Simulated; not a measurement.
# Zr2B4, r2SCAN: a self-consistent calculation at fixed positions

Program: an electronic-structure code (development build), plane waves with its own PAW datasets. The cell is strained, with displaced atoms. It was generated, and needn't be a real material.

## Input

Lengths are in Å, energies in eV and positions fractional. Keys for the starting density, mixing and convergence are left out.

```yaml
crystal:
  lattice:
    - [1.629593, 2.750696, -3.659717]
    - [-1.68475, 2.758384, -0.018772]
    - [1.670627, 2.726072, 3.658991]
  atoms:
    - { symbol: Zr, position: [0.017719, 0.956442, 0.02709] }
    - { symbol: Zr, position: [0.516376, 0.960664, 0.516695] }
    - { symbol: B, position: [0.424067, 0.360994, 0.898691] }
    - { symbol: B, position: [0.902161, 0.356386, 0.409859] }
    - { symbol: B, position: [0.102769, 0.62164, 0.589785] }
    - { symbol: B, position: [0.61838, 0.63181, 0.086849] }
kpoints:
  mp_grid: { grid: [4, 6, 4], shift: [0.0, 0.0, 0.0] }
magnetization:
  spin_polarized: false
scf:
  occupations: { method: fermi_dirac }
  lower_state_search: "off"
hamiltonian:
  pseudopotentials: { kind: paw }
  xc: r2scan
basis:
  ecutwfc: 500
```

## Result

- Free energy: -9021.7388 eV per cell, -1503.6231 eV per atom (its zero depends on the PAW datasets)
- Energy extrapolated to zero smearing: -9021.7261 eV per cell
- Valence electrons: 36
- k-points at the start of the run: 52
- Spin: not polarised

Electrons near each atom are the smooth valence density's integral over a sphere (radii in Å: Zr 1.40, B 1.15). The spheres may overlap, only waves up to 11 Å⁻¹ are summed, and the values aren't ionic charges.

| Atom | Electrons |
|---|---|
| Zr 1 | 10.16 |
| Zr 2 | 10.18 |
| B 3 | 3.06 |
| B 4 | 3.14 |
| B 5 | 3.07 |
| B 6 | 3.13 |

Long-wave Fourier components of the smooth valence density, as its integral over the cell times exp(-iG·r), in electrons:

| h k l | d, Å | Re | Im |
|---|---|---|---|
| 0 0 1 | 4.496 | -0.15 | -0.40 |
| 1 0 0 | 4.470 | -0.03 | 0.36 |
| 1 0 -1 | 3.659 | 7.46 | 1.19 |
| 1 1 0 | 2.966 | -0.02 | 0.05 |
| 0 1 1 | 2.941 | 0.15 | -0.20 |
| 0 1 0 | 2.866 | 7.19 | 2.74 |
| 1 0 1 | 2.836 | 8.76 | -2.59 |
| 1 1 1 | 2.748 | 8.28 | 0.19 |
| 1 1 -1 | 2.271 | 9.64 | 2.15 |
| 0 0 2 | 2.248 | 8.66 | -2.04 |
| 1 0 -2 | 2.246 | 0.01 | 0.71 |
| 1 -1 -1 | 2.242 | 9.73 | -2.06 |
| 2 0 -1 | 2.236 | 0.01 | -0.14 |
| 2 0 0 | 2.235 | 8.41 | -1.77 |

This state isn't known to be the ground state.
